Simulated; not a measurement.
# Ba2O5Pb2, PBE: a self-consistent calculation at fixed positions

Program: an electronic-structure code (development build), plane waves with its own PAW datasets. The cell is a crystal's, with a point defect. It was generated, and needn't be a real material.

## Input

Lengths are in Å, energies in eV and positions fractional. Keys for the starting density, mixing and convergence are left out.

```yaml
crystal:
  lattice:
    - [-3.106845, 4.381685, 3.094633]
    - [6.132145, -0.021215, -0.051134]
    - [3.076911, 4.434291, -3.197833]
  atoms:
    - { symbol: Ba, position: [0.24044, 0.9811, 0.259172] }
    - { symbol: Ba, position: [0.781469, 0.020124, 0.791285] }
    - { symbol: O, position: [0.239259, 0.508336, 0.700457] }
    - { symbol: O, position: [0.778557, 0.003872, 0.277585] }
    - { symbol: O, position: [0.226785, 0.043462, 0.662663] }
    - { symbol: O, position: [0.728069, 0.462084, 0.777692] }
    - { symbol: O, position: [0.317268, 0.538937, 0.23259] }
    - { symbol: Pb, position: [0.551179, 0.543381, 0.495453] }
    - { symbol: Pb, position: [0.973679, 0.494787, 0.988597] }
kpoints:
  mp_grid: { grid: [4, 4, 4], shift: [0.0, 0.0, 0.5] }
magnetization:
  spin_polarized: false
scf:
  occupations: { method: fermi_dirac, width: 0.064 }
hamiltonian:
  pseudopotentials: { kind: paw }
  xc: pbe
total_charge: 2
basis:
  ecutwfc: 420
```

## Result

- Free energy: -38566.7775 eV per cell, -4285.1975 eV per atom (its zero depends on the PAW datasets)
- Energy extrapolated to zero smearing: -38566.7366 eV per cell
- Valence electrons: 76
- k-points at the start of the run: 32
- Spin: not polarised

Electrons near each atom are the smooth valence density's integral over a sphere (radii in Å: Ba 1.40, O 0.95, Pb 1.40). The spheres may overlap, only waves up to 11 Å⁻¹ are summed, and the values aren't ionic charges.

| Atom | Electrons |
|---|---|
| Ba 1 | 7.25 |
| Ba 2 | 7.28 |
| O 3 | 5.51 |
| O 4 | 5.61 |
| O 5 | 5.42 |
| O 6 | 5.65 |
| O 7 | 5.41 |
| Pb 8 | 12.19 |
| Pb 9 | 11.95 |

Long-wave Fourier components of the smooth valence density, as its integral over the cell times exp(-iG·r), in electrons:

| h k l | d, Å | Re | Im |
|---|---|---|---|
| 0 0 1 | 5.150 | -2.69 | 4.88 |
| 1 -1 0 | 5.050 | 3.02 | 4.09 |
| 1 0 0 | 5.037 | 1.20 | -0.26 |
| 0 1 1 | 5.016 | 2.44 | -9.72 |
| 1 -1 -1 | 4.410 | -24.3 | 1.95 |
| 1 0 1 | 4.407 | 11.8 | 7.41 |
| 0 1 0 | 4.337 | -13.2 | 1.03 |
| 0 1 2 | 3.135 | -16.2 | 2.76 |
| 1 -1 1 | 3.125 | -10.5 | -0.98 |
| 1 0 -1 | 3.120 | 17.2 | 0.77 |
| 2 -1 0 | 3.099 | -16.9 | -0.94 |
| 1 -2 -1 | 3.066 | 17.4 | 1.22 |
| 1 1 1 | 3.058 | -7.83 | 0.81 |
| 1 0 2 | 2.683 | -10.4 | 5.19 |

This state isn't known to be the ground state.
